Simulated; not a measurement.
# Y4Na4O8, PBEsol: a self-consistent calculation at fixed positions

Program: an electronic-structure code (development build), plane waves with its own PAW datasets. The cell is a slab in vacuum. It was generated, and needn't be a real material.

## Input

Lengths are in Å, energies in eV and positions fractional. Keys for the starting density, mixing and convergence are left out.

```yaml
crystal:
  lattice:
    - [7.39972, 0.0, 0.0]
    - [1.462383, 5.520307, 0.0]
    - [0.0, 0.0, 14.867144]
  atoms:
    - { symbol: "Y", position: [0.577124, 0.772077, 0.058174] }
    - { symbol: "Y", position: [0.368952, 0.325139, 0.012642] }
    - { symbol: Na, position: [0.030308, 0.63447, 0.149543] }
    - { symbol: Na, position: [0.635459, 0.957566, 0.271253] }
    - { symbol: "Y", position: [0.869218, 0.374645, 0.300815] }
    - { symbol: "Y", position: [0.841451, 0.21152, 0.101395] }
    - { symbol: O, position: [0.500914, 0.142185, 0.128761] }
    - { symbol: O, position: [0.331994, 0.847667, 0.307975] }
    - { symbol: O, position: [0.153041, 0.445153, 0.280941] }
    - { symbol: O, position: [0.345418, 0.646621, 0.089242] }
    - { symbol: Na, position: [0.429686, 0.526461, 0.226712] }
    - { symbol: Na, position: [0.22262, 0.114006, 0.175432] }
    - { symbol: O, position: [0.091514, 0.237171, 0.04709] }
    - { symbol: O, position: [0.933294, 0.013562, 0.235057] }
    - { symbol: O, position: [0.852094, 0.870146, 0.026692] }
    - { symbol: O, position: [0.729849, 0.546381, 0.181781] }
kpoints:
  mp_grid: { grid: [3, 3, 1], shift: [0.5, 0.5, 0.0] }
magnetization:
  spin_polarized: false
scf:
  occupations: { method: gaussian, width: 0.0108 }
  lower_state_search: "off"
hamiltonian:
  pseudopotentials: { kind: paw }
  xc: pbesol
basis:
  ecutwfc: 420
```

## Result

- Free energy: -25577.8173 eV per cell, -1598.6136 eV per atom (its zero depends on the PAW datasets)
- Energy extrapolated to zero smearing: -25577.8159 eV per cell
- Valence electrons: 128
- k-points at the start of the run: 5
- Spin: not polarised

Electrons near each atom are the smooth valence density's integral over a sphere (radii in Å: Y 1.40, Na 1.40, O 0.95). The spheres may overlap, only waves up to 11 Å⁻¹ are summed, and the values aren't ionic charges.

| Atom | Electrons |
|---|---|
| Y 1 | 9.09 |
| Y 2 | 9.10 |
| Na 3 | 8.45 |
| Na 4 | 8.33 |
| Y 5 | 9.05 |
| Y 6 | 9.21 |
| O 7 | 5.64 |
| O 8 | 5.33 |
| O 9 | 5.47 |
| O 10 | 5.67 |
| Na 11 | 8.60 |
| Na 12 | 8.61 |
| O 13 | 5.63 |
| O 14 | 5.57 |
| O 15 | 5.54 |
| O 16 | 5.69 |

Long-wave Fourier components of the smooth valence density, as its integral over the cell times exp(-iG·r), in electrons:

| h k l | d, Å | Re | Im |
|---|---|---|---|
| 0 0 1 | 14.867 | 55.4 | -86.6 |
| 0 0 2 | 7.434 | -19.0 | -41.9 |
| 1 0 0 | 7.153 | -1.85 | -0.44 |
| 1 0 1 | 6.446 | -3.26 | -2.79 |
| 1 0 -1 | 6.446 | -4.89 | 0.48 |
| 0 1 0 | 5.520 | -3.10 | -6.25 |
| 0 1 1 | 5.175 | -2.38 | -1.25 |
| 0 1 -1 | 5.175 | 2.80 | -7.64 |
| 1 0 2 | 5.154 | -4.76 | -0.74 |
| 1 0 -2 | 5.154 | -4.55 | -2.23 |
| 1 1 0 | 5.039 | -5.78 | -3.25 |
| 0 0 3 | 4.956 | 4.53 | -0.83 |
| 1 1 1 | 4.772 | -10.8 | 6.81 |
| 1 1 -1 | 4.772 | 2.44 | 4.14 |

This state isn't known to be the ground state.
